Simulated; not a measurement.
# Se6Ta3, PBE: a self-consistent calculation at fixed positions

Program: an electronic-structure code (development build), plane waves with its own PAW datasets. The cell is a known structure type with other elements put in, then strained and with its atoms displaced. It was generated, and needn't be a real material.

## Input

Lengths are in Å, energies in eV and positions fractional. Keys for the starting density, mixing and convergence are left out.

```yaml
crystal:
  lattice:
    - [-0.091494, 3.330914, -0.051537]
    - [3.024256, -1.838389, 6.555488]
    - [6.22191, -0.069022, -6.515572]
  atoms:
    - { symbol: Se, position: [0.991034, 0.992988, 0.683604] }
    - { symbol: Se, position: [0.993523, 0.019839, 0.286962] }
    - { symbol: Ta, position: [0.640276, 0.305372, 0.28113] }
    - { symbol: Ta, position: [0.420393, 0.737537, 0.708622] }
    - { symbol: Se, position: [0.280748, 0.58514, 0.391972] }
    - { symbol: Se, position: [0.717151, 0.394137, 0.640594] }
    - { symbol: Ta, position: [0.030603, 0.006374, 0.011068] }
    - { symbol: Se, position: [0.589665, 0.265046, 0.996133] }
    - { symbol: Se, position: [0.373781, 0.725804, 0.006644] }
kpoints:
  mp_grid: { grid: [6, 3, 2], shift: [0.5, 0.0, 0.0] }
magnetization:
  spin_polarized: false
scf:
  occupations: { method: fermi_dirac }
  lower_state_search: "off"
hamiltonian:
  pseudopotentials: { kind: paw }
  xc: pbe
basis:
  ecutwfc: 420
```

## Result

- Free energy: -62616.1140 eV per cell, -6957.3460 eV per atom (its zero depends on the PAW datasets)
- Energy extrapolated to zero smearing: -62616.0569 eV per cell
- Valence electrons: 135
- k-points at the start of the run: 18
- Spin: not polarised

Electrons near each atom are the smooth valence density's integral over a sphere (radii in Å: Se 1.40, Ta 1.40). The spheres may overlap, only waves up to 11 Å⁻¹ are summed, and the values aren't ionic charges.

| Atom | Electrons |
|---|---|
| Se 1 | 15.12 |
| Se 2 | 15.19 |
| Ta 3 | 11.31 |
| Ta 4 | 11.13 |
| Se 5 | 15.23 |
| Se 6 | 14.85 |
| Ta 7 | 11.51 |
| Se 8 | 15.33 |
| Se 9 | 15.11 |

Long-wave Fourier components of the smooth valence density, as its integral over the cell times exp(-iG·r), in electrons:

| h k l | d, Å | Re | Im |
|---|---|---|---|
| 0 0 1 | 8.361 | 5.65 | 0.03 |
| 0 1 0 | 6.655 | 7.82 | -2.68 |
| 0 1 -1 | 6.523 | 26.7 | -1.59 |
| 0 1 1 | 4.460 | 5.72 | -0.88 |
| 0 1 -2 | 4.342 | -7.51 | 10.4 |
| 0 0 2 | 4.180 | -1.36 | -6.49 |
| 0 2 -1 | 3.584 | -12.4 | 2.11 |
| 0 2 0 | 3.327 | 3.18 | 0.91 |
| 1 -1 0 | 3.273 | 2.38 | 0.72 |
| 0 2 -2 | 3.261 | -40.8 | -7.54 |
| 1 0 0 | 3.183 | -3.07 | -0.26 |
| 1 -1 1 | 3.107 | 0.18 | -6.45 |
| 1 0 -1 | 3.105 | -4.31 | 0.75 |
| 0 1 2 | 3.063 | -15.1 | -2.48 |

This state isn't known to be the ground state.
